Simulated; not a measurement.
# Ag3I2, ωPBEh: a self-consistent calculation at fixed positions

Program: an electronic-structure code (development build), plane waves with its own PAW datasets. The cell is a known structure type with other elements put in, then strained and with its atoms displaced. It was generated, and needn't be a real material.

## Input

Lengths are in Å, energies in eV and positions fractional. Keys for the starting density, mixing and convergence are left out.

```yaml
crystal:
  lattice:
    - [5.154727, 0.036744, 0.029973]
    - [0.036744, 5.342713, -0.054621]
    - [0.029973, -0.054621, 5.080021]
  atoms:
    - { symbol: Ag, position: [0.489986, 0.867095, 0.069158] }
    - { symbol: Ag, position: [0.994085, 0.533825, 0.918272] }
    - { symbol: Ag, position: [0.835612, 0.966364, 0.529671] }
    - { symbol: I, position: [0.074493, 0.078833, 0.050616] }
    - { symbol: I, position: [0.490529, 0.508698, 0.548455] }
kpoints:
  mp_grid: { grid: [2, 2, 2], shift: [0, 0, 0] }
magnetization:
  spin_polarized: false
scf:
  occupations: { method: fermi_dirac }
hamiltonian:
  pseudopotentials: { kind: paw }
  xc: wpbeh
basis:
  ecutwfc: 420
```

## Result

The hybrid ran on the mesh above. Its free energy and density were then corrected to a 4×4×4 mesh, by adding the change that a PBE run showed between the two meshes.

- Free energy: -37800.2411 eV per cell, -7560.0482 eV per atom (its zero depends on the PAW datasets)
- Valence electrons: 91
- k-points at the start of the run: 8
- Spin: not polarised

Electrons near each atom are the smooth valence density's integral over a sphere (radii in Å: Ag 1.40, I 1.40). The spheres may overlap, only waves up to 11 Å⁻¹ are summed, and the values aren't ionic charges.

| Atom | Electrons |
|---|---|
| Ag 1 | 18.10 |
| Ag 2 | 18.01 |
| Ag 3 | 17.93 |
| I 4 | 15.27 |
| I 5 | 15.05 |

Long-wave Fourier components of the smooth valence density, as its integral over the cell times exp(-iG·r), in electrons:

| h k l | d, Å | Re | Im |
|---|---|---|---|
| 0 1 0 | 5.341 | 9.28 | 13.2 |
| 1 0 0 | 5.154 | 6.80 | 6.50 |
| 0 0 1 | 5.079 | 12.8 | 3.98 |
| 1 1 0 | 3.736 | 0.07 | -4.76 |
| 0 1 -1 | 3.720 | 3.34 | 18.5 |
| 1 -1 0 | 3.683 | 9.05 | 18.6 |
| 0 1 1 | 3.643 | 4.20 | -11.6 |
| 1 0 1 | 3.639 | 9.04 | -9.15 |
| 1 0 -1 | 3.596 | 17.6 | -24.1 |
| 1 1 -1 | 3.018 | -16.2 | -26.0 |
| 1 -1 1 | 3.015 | -24.2 | -5.44 |
| 1 1 1 | 3.001 | -36.2 | -27.5 |
| 1 -1 -1 | 2.949 | -30.2 | -3.90 |
| 0 2 0 | 2.671 | 33.9 | 2.95 |

This state isn't known to be the ground state.
